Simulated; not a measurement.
# Tb2Zn4, a composed functional: a self-consistent calculation at fixed positions

Program: an electronic-structure code (development build), plane waves with its own PAW datasets. The cell matches entry 1539733 of the Crystallography Open Database, at 1.038 times its volume per atom.

## Input

Lengths are in Å, energies in eV and positions fractional. Keys for the starting density, mixing and convergence are left out.

```yaml
crystal:
  lattice:
    - [-2.27431129, 3.61601319, 3.84536827]
    - [2.27431129, -3.61601319, 3.84536827]
    - [2.27431129, 3.61601319, -3.84536827]
  atoms:
    - { symbol: Tb, position: [0.78, 0.53, 0.25] }
    - { symbol: Tb, position: [0.22, 0.47, 0.75] }
    - { symbol: Zn, position: [0.21, 0.166, 0.044] }
    - { symbol: Zn, position: [0.622, 0.166, 0.456] }
    - { symbol: Zn, position: [0.79, 0.834, 0.956] }
    - { symbol: Zn, position: [0.378, 0.834, 0.544] }
kpoints:
  mp_grid: { grid: [4, 5, 5], shift: [0.5, 0.0, 0.0] }
magnetization:
  spin_polarized: false
scf:
  occupations: { method: fermi_dirac }
hamiltonian:
  pseudopotentials: { kind: paw }
  xc: { exchange: r2scan, correlation: pbe }
basis:
  ecutwfc: 500
```

## Result

- Free energy: -33202.5716 eV per cell, -5533.7619 eV per atom (its zero depends on the PAW datasets)
- Energy extrapolated to zero smearing: -33202.4312 eV per cell
- Valence electrons: 86
- k-points at the start of the run: 50 (the crystal's symmetry wasn't imposed)
- Spin: not polarised

Electrons near each atom are the smooth valence density's integral over a sphere (radii in Å: Tb 1.40, Zn 1.40). The spheres may overlap, only waves up to 11 Å⁻¹ are summed, and the values aren't ionic charges.

| Atom | Electrons |
|---|---|
| Tb 1 | 16.72 |
| Tb 2 | 16.72 |
| Zn 3 | 11.32 |
| Zn 4 | 11.32 |
| Zn 5 | 11.32 |
| Zn 6 | 11.32 |

Long-wave Fourier components of the smooth valence density, as its integral over the cell times exp(-iG·r), in electrons:

| h k l | d, Å | Re | Im |
|---|---|---|---|
| 0 1 -1 | 5.269 | 4.14 | 0.00 |
| 1 0 0 | 5.269 | -4.14 | 0.00 |
| 0 1 0 | 3.915 | -7.56 | 0.00 |
| 1 0 -1 | 3.915 | -7.56 | 0.00 |
| 1 1 -1 | 3.845 | 6.48 | 0.00 |
| 1 -1 1 | 3.616 | 5.62 | 0.00 |
| 0 2 -1 | 2.721 | 15.4 | 0.00 |
| 1 1 0 | 2.721 | -15.4 | 0.00 |
| 1 1 -2 | 2.721 | 15.4 | 0.00 |
| 2 0 -1 | 2.721 | -15.4 | 0.00 |
| 1 0 1 | 2.656 | 34.0 | 0.00 |
| 0 1 -2 | 2.656 | 34.0 | 0.00 |
| 1 -2 1 | 2.656 | 34.0 | 0.00 |
| 2 -1 0 | 2.656 | 34.0 | 0.00 |

This state isn't known to be the ground state.
